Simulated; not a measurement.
# Si4O8, PBE: a self-consistent calculation at fixed positions

Program: an electronic-structure code (development build), plane waves with its own PAW datasets. The cell is a slab in vacuum. It was generated, and needn't be a real material.

## Input

Lengths are in Å, energies in eV and positions fractional. Keys for the starting density, mixing and convergence are left out.

```yaml
crystal:
  lattice:
    - [4.888102, 0.0, 0.0]
    - [-0.054847, 4.728038, 0.0]
    - [0.0, 0.0, 19.60632354]
  atoms:
    - { symbol: Si, position: [0.346979, 0.364302, 0.46049278] }
    - { symbol: Si, position: [0.167743, 0.879622, 0.52814859] }
    - { symbol: Si, position: [0.68434, 0.700829, 0.60914694] }
    - { symbol: Si, position: [0.871875, 0.138531, 0.37549598] }
    - { symbol: O, position: [0.241933, 0.213387, 0.52293318] }
    - { symbol: O, position: [0.33212, 0.738409, 0.61146884] }
    - { symbol: O, position: [0.770721, 0.838476, 0.37428667] }
    - { symbol: O, position: [0.641608, 0.283591, 0.44091798] }
    - { symbol: O, position: [0.757589, 0.403975, 0.62762542] }
    - { symbol: O, position: [0.85216, 0.780695, 0.54813702] }
    - { symbol: O, position: [0.275222, 0.680447, 0.45841791] }
    - { symbol: O, position: [0.179369, 0.237006, 0.37237458] }
kpoints:
  mp_grid: { grid: [4, 4, 1], shift: [0.5, 0.0, 0.0] }
magnetization:
  spin_polarized: false
scf:
  occupations: { method: fermi_dirac }
hamiltonian:
  pseudopotentials: { kind: paw }
  xc: pbe
basis:
  ecutwfc: 420
efield:
  axis: 3
  dipole_correction: true
```

## Result

- Free energy: -7084.6030 eV per cell, -590.3836 eV per atom (its zero depends on the PAW datasets)
- Energy extrapolated to zero smearing: -7084.6029 eV per cell
- Valence electrons: 64
- k-points at the start of the run: 8
- Spin: not polarised

Electrons near each atom are the smooth valence density's integral over a sphere (radii in Å: Si 1.40, O 0.95). The spheres may overlap, only waves up to 11 Å⁻¹ are summed, and the values aren't ionic charges.

| Atom | Electrons |
|---|---|
| Si 1 | 7.68 |
| Si 2 | 5.73 |
| Si 3 | 6.88 |
| Si 4 | 6.16 |
| O 5 | 6.04 |
| O 6 | 5.66 |
| O 7 | 5.76 |
| O 8 | 5.90 |
| O 9 | 5.78 |
| O 10 | 6.03 |
| O 11 | 5.93 |
| O 12 | 5.78 |

Long-wave Fourier components of the smooth valence density, as its integral over the cell times exp(-iG·r), in electrons:

| h k l | d, Å | Re | Im |
|---|---|---|---|
| 0 0 1 | 19.606 | -53.2 | -1.99 |
| 0 0 2 | 9.803 | 27.2 | 2.54 |
| 0 0 3 | 6.535 | -0.72 | -1.45 |
| 0 0 4 | 4.902 | -13.5 | -0.15 |
| 1 0 0 | 4.888 | 0.24 | -1.06 |
| 1 0 1 | 4.743 | -0.97 | 0.40 |
| 1 0 -1 | 4.743 | 1.42 | 4.92 |
| 0 1 0 | 4.728 | -2.10 | 1.46 |
| 0 1 1 | 4.596 | -4.10 | -6.70 |
| 0 1 -1 | 4.596 | 7.48 | 3.89 |
| 1 0 2 | 4.374 | 0.40 | -4.33 |
| 1 0 -2 | 4.374 | -2.63 | -8.13 |
| 0 1 2 | 4.259 | 8.58 | 7.26 |
| 0 1 -2 | 4.259 | -9.89 | -5.19 |

This state isn't known to be the ground state.
